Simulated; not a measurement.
# Si2Mo10B4, PBE: a self-consistent calculation at fixed positions

Program: an electronic-structure code (development build), plane waves with its own PAW datasets. The cell is strained, with displaced atoms. It was generated, and needn't be a real material.

## Input

Lengths are in Å, energies in eV and positions fractional. Keys for the starting density, mixing and convergence are left out.

```yaml
crystal:
  lattice:
    - [-0.004523, 6.247926, 0.103196]
    - [6.049298, -0.004523, -0.132584]
    - [3.144013, 3.027035, -5.667098]
  atoms:
    - { symbol: Si, position: [0.228537, 0.193345, 0.48785] }
    - { symbol: Si, position: [0.742115, 0.756532, 0.4921] }
    - { symbol: Mo, position: [0.790604, 0.354989, 0.697722] }
    - { symbol: Mo, position: [0.330857, 0.455565, 0.695654] }
    - { symbol: Mo, position: [0.415668, 0.962452, 0.739886] }
    - { symbol: Mo, position: [0.999617, 0.766548, 0.73095] }
    - { symbol: Mo, position: [0.662706, 0.477616, 0.317103] }
    - { symbol: Mo, position: [0.20406, 0.683918, 0.300736] }
    - { symbol: Mo, position: [0.990986, 0.202145, 0.300748] }
    - { symbol: Mo, position: [0.498095, 0.979705, 0.285704] }
    - { symbol: Mo, position: [0.013196, 0.958011, 0.013623] }
    - { symbol: Mo, position: [0.511826, 0.488807, 0.02999] }
    - { symbol: B, position: [0.855855, 0.384918, 0.988297] }
    - { symbol: B, position: [0.379907, 0.061844, 0.065254] }
    - { symbol: B, position: [0.162247, 0.625758, 0.97838] }
    - { symbol: B, position: [0.603829, 0.843956, 0.017714] }
kpoints:
  mp_grid: { grid: [3, 4, 3], shift: [0.0, 0.5, 0.0] }
magnetization:
  spin_polarized: false
scf:
  occupations: { method: gaussian, width: 0.0168 }
  lower_state_search: "off"
hamiltonian:
  pseudopotentials: { kind: paw }
  xc: pbe
basis:
  ecutwfc: 420
```

## Result

- Free energy: -51454.7318 eV per cell, -3215.9207 eV per atom (its zero depends on the PAW datasets)
- Energy extrapolated to zero smearing: -51454.7306 eV per cell
- Valence electrons: 160
- k-points at the start of the run: 18
- Spin: not polarised

Electrons near each atom are the smooth valence density's integral over a sphere (radii in Å: Si 1.40, Mo 1.40, B 1.15). The spheres may overlap, only waves up to 11 Å⁻¹ are summed, and the values aren't ionic charges.

| Atom | Electrons |
|---|---|
| Si 1 | 4.19 |
| Si 2 | 4.05 |
| Mo 3 | 12.77 |
| Mo 4 | 12.70 |
| Mo 5 | 13.01 |
| Mo 6 | 13.01 |
| Mo 7 | 12.88 |
| Mo 8 | 13.05 |
| Mo 9 | 12.78 |
| Mo 10 | 13.26 |
| Mo 11 | 12.87 |
| Mo 12 | 13.09 |
| B 13 | 3.03 |
| B 14 | 3.38 |
| B 15 | 3.12 |
| B 16 | 3.00 |

Long-wave Fourier components of the smooth valence density, as its integral over the cell times exp(-iG·r), in electrons:

| h k l | d, Å | Re | Im |
|---|---|---|---|
| 0 0 1 | 5.646 | 2.30 | -3.19 |
| 1 0 0 | 5.544 | -4.59 | -5.89 |
| 0 1 1 | 5.428 | 3.07 | 1.62 |
| 1 0 1 | 5.390 | 3.03 | 3.07 |
| 0 1 0 | 5.236 | -6.12 | 4.77 |
| 1 -1 0 | 4.344 | -5.47 | -12.2 |
| 1 1 1 | 4.343 | -1.94 | -2.14 |
| 1 -1 -1 | 3.537 | 2.82 | -3.26 |
| 1 1 2 | 3.456 | 16.9 | 2.73 |
| 1 1 0 | 3.429 | 20.5 | -6.85 |
| 1 -1 1 | 3.356 | 23.7 | -3.55 |
| 1 0 -1 | 3.272 | -2.60 | -3.67 |
| 0 1 2 | 3.259 | -2.38 | 3.61 |
| 1 0 2 | 3.178 | 1.45 | 7.74 |

This state isn't known to be the ground state.
